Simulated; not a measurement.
# As8Pr4Ag4, r2SCAN: a self-consistent calculation at fixed positions

Program: an electronic-structure code (development build), plane waves with its own PAW datasets. The cell is strained, with displaced atoms. It was generated, and needn't be a real material.

## Input

Lengths are in Å, energies in eV and positions fractional. Keys for the starting density, mixing and convergence are left out.

```yaml
crystal:
  lattice:
    - [21.136623, 0.140969, -0.014356]
    - [0.026869, 4.052969, 0.010779]
    - [-0.002778, 0.010944, 4.091308]
  atoms:
    - { symbol: As, position: [0.007777, 0.228745, 0.290565] }
    - { symbol: As, position: [0.49304, 0.719207, 0.680015] }
    - { symbol: As, position: [0.483483, 0.292661, 0.304564] }
    - { symbol: As, position: [0.999798, 0.806228, 0.758101] }
    - { symbol: Pr, position: [0.114859, 0.271754, 0.742654] }
    - { symbol: Pr, position: [0.37875, 0.722143, 0.151299] }
    - { symbol: Pr, position: [0.613991, 0.270062, 0.727521] }
    - { symbol: Pr, position: [0.877531, 0.762069, 0.266584] }
    - { symbol: Ag, position: [0.253704, 0.250615, 0.217053] }
    - { symbol: Ag, position: [0.259611, 0.757373, 0.710474] }
    - { symbol: Ag, position: [0.739987, 0.343015, 0.223687] }
    - { symbol: Ag, position: [0.74984, 0.730268, 0.768607] }
    - { symbol: As, position: [0.340327, 0.272533, 0.734641] }
    - { symbol: As, position: [0.159894, 0.719104, 0.324078] }
    - { symbol: As, position: [0.83217, 0.300898, 0.699418] }
    - { symbol: As, position: [0.660897, 0.727078, 0.285458] }
kpoints:
  mp_grid: { grid: [1, 5, 5], shift: [0.5, 0.0, 0.5] }
magnetization:
  spin_polarized: false
scf:
  occupations: { method: fermi_dirac }
  lower_state_search: standard
hamiltonian:
  pseudopotentials: { kind: paw }
  xc: r2scan
basis:
  ecutwfc: 500
```

## Result

- Free energy: -97133.1522 eV per cell, -6070.8220 eV per atom (its zero depends on the PAW datasets)
- Energy extrapolated to zero smearing: -97132.4826 eV per cell
- Valence electrons: 248
- k-points at the start of the run: 13
- Spin: not polarised

Electrons near each atom are the smooth valence density's integral over a sphere (radii in Å: As 1.40, Pr 1.40, Ag 1.40). The spheres may overlap, only waves up to 11 Å⁻¹ are summed, and the values aren't ionic charges.

| Atom | Electrons |
|---|---|
| As 1 | 13.99 |
| As 2 | 14.10 |
| As 3 | 14.12 |
| As 4 | 13.97 |
| Pr 5 | 10.44 |
| Pr 6 | 10.52 |
| Pr 7 | 10.39 |
| Pr 8 | 10.38 |
| Ag 9 | 18.14 |
| Ag 10 | 18.21 |
| Ag 11 | 18.39 |
| Ag 12 | 18.31 |
| As 13 | 14.34 |
| As 14 | 14.22 |
| As 15 | 14.30 |
| As 16 | 14.41 |

Long-wave Fourier components of the smooth valence density, as the integral over the cell of the density times exp(-iG·r), in electrons:

| h k l | d, Å | Re | Im |
|---|---|---|---|
| 1 0 0 | 21.135 | -3.38 | -2.44 |
| 2 0 0 | 10.568 | -37.4 | 3.19 |
| 3 0 0 | 7.045 | 7.93 | -10.5 |
| 4 0 0 | 5.284 | 46.6 | -0.97 |
| 5 0 0 | 4.227 | -6.85 | -9.99 |
| 0 0 1 | 4.091 | -18.4 | 2.20 |
| 0 1 0 | 4.053 | -21.6 | 2.35 |
| 1 0 -1 | 4.018 | -0.02 | 1.40 |
| 1 0 1 | 4.016 | 1.03 | 1.30 |
| 1 1 0 | 3.990 | 7.55 | -10.2 |
| 1 -1 0 | 3.970 | 15.6 | -10.4 |
| 2 0 -1 | 3.817 | 5.34 | 5.93 |
| 2 0 1 | 3.813 | -23.0 | 6.79 |
| 2 1 0 | 3.801 | 22.4 | -2.99 |

This state isn't known to be the ground state. Spin polarisation was switched off, and a magnetic state may lie much lower.
